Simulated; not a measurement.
# Eu2Al4, a composed functional: a self-consistent calculation at fixed positions

Program: an electronic-structure code (development build), plane waves with its own PAW datasets. The cell is a known structure type with other elements put in, at an estimated volume. It was generated, and needn't be a real material.

## Input

Lengths are in Å, energies in eV and positions fractional. Keys for the starting density, mixing and convergence are left out.

```yaml
crystal:
  lattice:
    - [0.0, 4.227653, 4.227653]
    - [4.227653, 0.0, 4.227653]
    - [4.227653, 4.227653, 0.0]
  atoms:
    - { symbol: Eu, position: [0.125, 0.125, 0.125] }
    - { symbol: Eu, position: [0.875, 0.875, 0.875] }
    - { symbol: Al, position: [0.5, 0.5, 0.5] }
    - { symbol: Al, position: [0.0, 0.5, 0.5] }
    - { symbol: Al, position: [0.5, 0.5, 0.0] }
    - { symbol: Al, position: [0.5, 0.0, 0.5] }
kpoints:
  mp_grid: { grid: [4, 4, 4], shift: [0.0, 0.0, 0.0] }
magnetization:
  spin_polarized: false
scf:
  occupations: { method: fermi_dirac }
  lower_state_search: "off"
hamiltonian:
  pseudopotentials: { kind: paw }
  xc: { exchange: { rpw86: 0.2, b88: 0.8 }, correlation: pbe }
basis:
  ecutwfc: 420
```

## Result

- Free energy: -19759.4412 eV per cell, -3293.2402 eV per atom (its zero depends on the PAW datasets)
- Energy extrapolated to zero smearing: -19758.5859 eV per cell
- Valence electrons: 46
- k-points at the start of the run: 8
- Spin: not polarised

Electrons near each atom are the smooth valence density's integral over a sphere (radii in Å: Eu 1.40, Al 1.40). The spheres may overlap, only waves up to 11 Å⁻¹ are summed, and the values aren't ionic charges.

| Atom | Electrons |
|---|---|
| Eu 1 | 14.70 |
| Eu 2 | 14.70 |
| Al 3 | 1.87 |
| Al 4 | 1.87 |
| Al 5 | 1.87 |
| Al 6 | 1.87 |

Long-wave Fourier components of the smooth valence density, as its integral over the cell times exp(-iG·r), in electrons:

| h k l | d, Å | Re | Im |
|---|---|---|---|
| 0 0 1 | 4.882 | 15.4 | 0.00 |
| 0 1 0 | 4.882 | 15.4 | 0.00 |
| 1 0 0 | 4.882 | 15.4 | 0.00 |
| 1 1 1 | 4.882 | -15.4 | 0.00 |
| 0 1 -1 | 2.989 | 19.1 | 0.00 |
| 1 0 -1 | 2.989 | 19.1 | 0.00 |
| 1 1 2 | 2.989 | -19.1 | 0.00 |
| 1 2 1 | 2.989 | -19.1 | 0.00 |
| 1 -1 0 | 2.989 | 19.1 | 0.00 |
| 2 1 1 | 2.989 | -19.1 | 0.00 |
| 0 1 2 | 2.549 | -11.9 | 0.00 |
| 0 2 1 | 2.549 | -11.9 | 0.00 |
| 1 0 2 | 2.549 | -11.9 | 0.00 |
| 1 1 -1 | 2.549 | 11.9 | 0.00 |

This state isn't known to be the ground state.
